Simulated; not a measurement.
# F6Mo2, B3LYP: a self-consistent calculation at fixed positions

Program: an electronic-structure code (development build), plane waves with its own PAW datasets. The cell matches entry 4124659 of the Crystallography Open Database, at 0.978 times its volume per atom.

## Input

Lengths are in Å, energies in eV and positions fractional. Keys for the starting density, mixing and convergence are left out.

```yaml
crystal:
  lattice:
    - [2.375664, -4.590971, 0.0]
    - [2.375664, -1.680822, -4.27222]
    - [5.623849, 0.0, 0.0]
  atoms:
    - { symbol: F, position: [0.38, 0.75, 0.75] }
    - { symbol: F, position: [0.12, 0.38, 0.75] }
    - { symbol: F, position: [0.75, 0.12, 0.75] }
    - { symbol: F, position: [0.62, 0.25, 0.25] }
    - { symbol: F, position: [0.88, 0.62, 0.25] }
    - { symbol: F, position: [0.25, 0.88, 0.25] }
    - { symbol: Mo, position: [0.0, 0.0, 0.0] }
    - { symbol: Mo, position: [0.5, 0.5, 0.5] }
kpoints:
  mp_grid: { grid: [3, 3, 2], shift: [0, 0, 0] }
magnetization:
  spin_polarized: false
scf:
  occupations: { method: methfessel_paxton, width: 0.0168 }
hamiltonian:
  pseudopotentials: { kind: paw }
  xc: b3lyp
basis:
  ecutwfc: 420
```

## Result

The hybrid ran on the mesh above. Its free energy and density were then corrected to a 4×4×4 mesh, by adding the change that a BLYP run showed between the two meshes.

- Free energy: -14799.3017 eV per cell, -1849.9127 eV per atom (its zero depends on the PAW datasets)
- Valence electrons: 70
- k-points at the start of the run: 8
- Spin: not polarised

Electrons near each atom are the smooth valence density's integral over a sphere (radii in Å: F 0.96, Mo 1.40). The spheres may overlap, only waves up to 11 Å⁻¹ are summed, and the values aren't ionic charges.

| Atom | Electrons |
|---|---|
| F 1 | 6.78 |
| F 2 | 6.78 |
| F 3 | 6.78 |
| F 4 | 6.78 |
| F 5 | 6.78 |
| F 6 | 6.78 |
| Mo 7 | 12.83 |
| Mo 8 | 12.83 |

Long-wave Fourier components of the smooth valence density, as its integral over the cell times exp(-iG·r), in electrons:

| h k l | d, Å | Re | Im |
|---|---|---|---|
| 0 1 0 | 4.272 | -0.06 | 0.00 |
| 1 0 0 | 4.272 | 0.06 | 0.00 |
| 0 1 1 | 3.794 | 22.8 | 0.00 |
| 1 0 1 | 3.794 | 22.8 | 0.00 |
| 1 1 0 | 3.794 | 22.8 | 0.00 |
| 1 0 -1 | 2.793 | 10.3 | 0.00 |
| 1 1 2 | 2.793 | 10.4 | 0.00 |
| 0 1 -1 | 2.793 | 10.3 | 0.00 |
| 2 1 1 | 2.585 | -1.33 | 0.00 |
| 1 2 1 | 2.585 | -1.33 | 0.00 |
| 1 -1 0 | 2.585 | -1.41 | 0.00 |
| 0 1 2 | 2.410 | -0.04 | 0.00 |
| 1 0 2 | 2.410 | 0.04 | 0.00 |
| 0 0 2 | 2.383 | -16.5 | 0.00 |

This state isn't known to be the ground state.
